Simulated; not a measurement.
# C4Zr2, a composed functional: a self-consistent calculation at fixed positions

Program: an electronic-structure code (development build), plane waves with its own PAW datasets. The cell is a known structure type with other elements put in, at an estimated volume. It was generated, and needn't be a real material.

## Input

Lengths are in Å, energies in eV and positions fractional. Keys for the starting density, mixing and convergence are left out.

```yaml
crystal:
  lattice:
    - [0.0, 3.322903, 3.322903]
    - [3.322903, 0.0, 3.322903]
    - [3.322903, 3.322903, 0.0]
  atoms:
    - { symbol: C, position: [0.625, 0.625, 0.625] }
    - { symbol: C, position: [0.125, 0.625, 0.625] }
    - { symbol: C, position: [0.625, 0.625, 0.125] }
    - { symbol: C, position: [0.625, 0.125, 0.625] }
    - { symbol: Zr, position: [0.0, 0.0, 0.0] }
    - { symbol: Zr, position: [0.25, 0.25, 0.25] }
kpoints:
  mp_grid: { grid: [5, 5, 5], shift: [0.0, 0.0, 0.0] }
magnetization:
  spin_polarized: false
scf:
  occupations: { method: fermi_dirac }
  lower_state_search: "off"
hamiltonian:
  pseudopotentials: { kind: paw }
  xc:
    exchange: { pbe: { weight: 1.0, kappa: 1.091, mu: 0.2396 } }
    correlation: { pbe: { weight: 1.0, beta: 0.0411 } }
basis:
  ecutwfc: 420
```

## Result

- Free energy: -9423.2051 eV per cell, -1570.5342 eV per atom (its zero depends on the PAW datasets)
- Energy extrapolated to zero smearing: -9423.1660 eV per cell
- Valence electrons: 40
- k-points at the start of the run: 10
- Spin: not polarised

Electrons near each atom are the smooth valence density's integral over a sphere (radii in Å: C 1.06, Zr 1.40). The spheres may overlap, only waves up to 11 Å⁻¹ are summed, and the values aren't ionic charges.

| Atom | Electrons |
|---|---|
| C 1 | 3.30 |
| C 2 | 3.30 |
| C 3 | 3.30 |
| C 4 | 3.30 |
| Zr 5 | 10.11 |
| Zr 6 | 10.11 |

Long-wave Fourier components of the smooth valence density, as its integral over the cell times exp(-iG·r), in electrons:

| h k l | d, Å | Re | Im |
|---|---|---|---|
| 0 0 1 | 3.837 | 3.55 | -3.55 |
| 0 1 0 | 3.837 | 3.55 | -3.55 |
| 1 0 0 | 3.837 | 3.55 | -3.55 |
| 1 1 1 | 3.837 | 3.55 | 3.55 |
| 0 1 -1 | 2.350 | 8.26 | 0.00 |
| 1 0 -1 | 2.350 | 8.26 | 0.00 |
| 1 1 2 | 2.350 | 8.26 | 0.00 |
| 1 2 1 | 2.350 | 8.26 | 0.00 |
| 1 -1 0 | 2.350 | 8.26 | 0.00 |
| 2 1 1 | 2.350 | 8.26 | 0.00 |
| 0 1 2 | 2.004 | 4.82 | 4.82 |
| 0 2 1 | 2.004 | 4.82 | 4.82 |
| 1 0 2 | 2.004 | 4.82 | 4.82 |
| 1 1 -1 | 2.004 | 4.82 | -4.82 |

This state isn't known to be the ground state.
